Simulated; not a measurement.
# PtSnZr, a composed functional: a self-consistent calculation at fixed positions

Program: an electronic-structure code (development build), plane waves with its own PAW datasets. The cell is a known structure type with other elements put in, at an estimated volume. It was generated, and needn't be a real material.

## Input

Lengths are in Å, energies in eV and positions fractional. Keys for the starting density, mixing and convergence are left out.

```yaml
crystal:
  lattice:
    - [0.0, 3.089783, 3.089783]
    - [3.089783, 0.0, 3.089783]
    - [3.089783, 3.089783, 0.0]
  atoms:
    - { symbol: Pt, position: [0.5, 0.5, 0.5] }
    - { symbol: Sn, position: [0.0, 0.0, 0.0] }
    - { symbol: Zr, position: [0.25, 0.25, 0.25] }
kpoints:
  mp_grid: { grid: [5, 5, 5], shift: [0.0, 0.0, 0.0] }
magnetization:
  spin_polarized: false
scf:
  occupations: { method: fermi_dirac, width: 0.0181 }
  lower_state_search: "off"
hamiltonian:
  pseudopotentials: { kind: paw }
  xc:
    exchange: { pbe: { weight: 1.0, kappa: 0.879, mu: 0.188 } }
    correlation: { pbe: { weight: 1.0, beta: 0.0452 } }
basis:
  ecutwfc: 420
```

## Result

- Free energy: -22672.2774 eV per cell, -7557.4258 eV per atom (its zero depends on the PAW datasets)
- Energy extrapolated to zero smearing: -22672.2755 eV per cell
- Valence electrons: 44
- k-points at the start of the run: 10
- Spin: not polarised

Electrons near each atom are the smooth valence density's integral over a sphere (radii in Å: Pt 1.40, Sn 1.40, Zr 1.40). The spheres may overlap, only waves up to 11 Å⁻¹ are summed, and the values aren't ionic charges.

| Atom | Electrons |
|---|---|
| Pt 1 | 17.16 |
| Sn 2 | 12.62 |
| Zr 3 | 10.54 |

Long-wave Fourier components of the smooth valence density, as its integral over the cell times exp(-iG·r), in electrons:

| h k l | d, Å | Re | Im |
|---|---|---|---|
| 0 0 1 | 3.568 | -3.16 | -7.09 |
| 0 1 0 | 3.568 | -3.16 | -7.09 |
| 1 0 0 | 3.568 | -3.16 | -7.09 |
| 1 1 1 | 3.568 | -3.16 | 7.09 |
| 0 1 1 | 3.090 | 13.3 | 0.00 |
| 1 0 1 | 3.090 | 13.3 | 0.00 |
| 1 1 0 | 3.090 | 13.3 | 0.00 |
| 0 1 -1 | 2.185 | 16.9 | 0.00 |
| 1 0 -1 | 2.185 | 16.9 | 0.00 |
| 1 1 2 | 2.185 | 16.9 | 0.00 |
| 1 2 1 | 2.185 | 16.9 | 0.00 |
| 1 -1 0 | 2.185 | 16.9 | 0.00 |
| 2 1 1 | 2.185 | 16.9 | 0.00 |
| 0 1 2 | 1.863 | -0.84 | 2.65 |

This state isn't known to be the ground state.
